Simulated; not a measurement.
# GaCu2Co2, PBE: a self-consistent calculation at fixed positions

Program: an electronic-structure code (development build), plane waves with its own PAW datasets. The cell is a known structure type with other elements put in, then strained and with its atoms displaced. It was generated, and needn't be a real material.

## Input

Lengths are in Å, energies in eV and positions fractional. Keys for the starting density, mixing and convergence are left out.

```yaml
crystal:
  lattice:
    - [0.089662, 3.516974, -0.104949]
    - [3.596634, 0.089662, 0.010768]
    - [1.829478, 1.936555, -4.684068]
  atoms:
    - { symbol: Ga, position: [0.986845, 0.0062, 0.994505] }
    - { symbol: Cu, position: [0.374666, 0.369067, 0.257995], spin: 1, spin_axis: [0.95687, 0.28947, -0.02475] }
    - { symbol: Cu, position: [0.635476, 0.61208, 0.750118], spin: 1, spin_axis: [-0.34191, -0.45071, -0.8246] }
    - { symbol: Co, position: [0.736809, 0.236051, 0.513282], spin: 3, spin_axis: [0.33594, 0.61311, 0.71501] }
    - { symbol: Co, position: [0.267436, 0.74192, 0.492531], spin: 3, spin_axis: [-0.96071, 0.02913, 0.27602] }
kpoints:
  mp_grid: { grid: [6, 5, 4], shift: [0.5, 0.0, 0.0] }
magnetization:
  noncollinear: true
  spin_orbit: false
scf:
  occupations: { method: fermi_dirac }
hamiltonian:
  pseudopotentials: { kind: paw }
  xc: pbe
basis:
  ecutwfc: 420
```

## Result

- Free energy: -27281.1300 eV per cell, -5456.2260 eV per atom (its zero depends on the PAW datasets)
- Energy extrapolated to zero smearing: -27281.0589 eV per cell
- Valence electrons: 85
- k-points at the start of the run: 120
- Spin: spinor wavefunctions
- Total spin moment of the cell: about (-1.2, 1.3, 1.9) μB

Electrons near each atom are the smooth valence density's integral over a sphere (radii in Å: Ga 1.40, Cu 1.40, Co 1.39). The spheres may overlap, only waves up to 11 Å⁻¹ are summed, and the values aren't ionic charges. The spin moments are the program's own, under a smooth weight round each atom that overlaps its neighbours', so an atom can show some of a neighbour's spin and they needn't add up to the total.

| Atom | Electrons | Spin moment (x, y, z), μB |
|---|---|---|
| Ga 1 | 11.88 | 0.01, -0.01, -0.01 |
| Cu 2 | 19.70 | -0.10, 0.11, 0.16 |
| Cu 3 | 19.67 | -0.10, 0.11, 0.16 |
| Co 4 | 17.65 | -0.53, 0.58, 0.85 |
| Co 5 | 17.67 | -0.53, 0.58, 0.85 |

Long-wave Fourier components of the smooth valence density, as its integral over the cell times exp(-iG·r), in electrons:

| h k l | d, Å | Re | Im |
|---|---|---|---|
| 0 0 1 | 4.631 | -19.6 | 0.94 |
| 0 1 0 | 3.359 | -11.9 | -1.65 |
| 1 0 1 | 3.347 | -11.4 | 2.34 |
| 0 1 1 | 3.341 | -9.66 | -0.68 |
| 1 0 0 | 3.219 | -13.6 | 1.47 |
| 1 1 1 | 2.577 | 12.1 | -0.17 |
| 1 -1 0 | 2.449 | 11.7 | 0.44 |
| 1 0 2 | 2.389 | 27.0 | -0.37 |
| 0 1 -1 | 2.351 | 24.0 | 0.80 |
| 0 1 2 | 2.332 | 24.5 | 0.31 |
| 0 0 2 | 2.315 | 3.78 | 1.04 |
| 1 1 2 | 2.288 | 27.9 | 1.29 |
| 1 0 -1 | 2.253 | 29.4 | 0.27 |
| 1 1 0 | 2.217 | 27.7 | 1.47 |

This state isn't known to be the ground state.
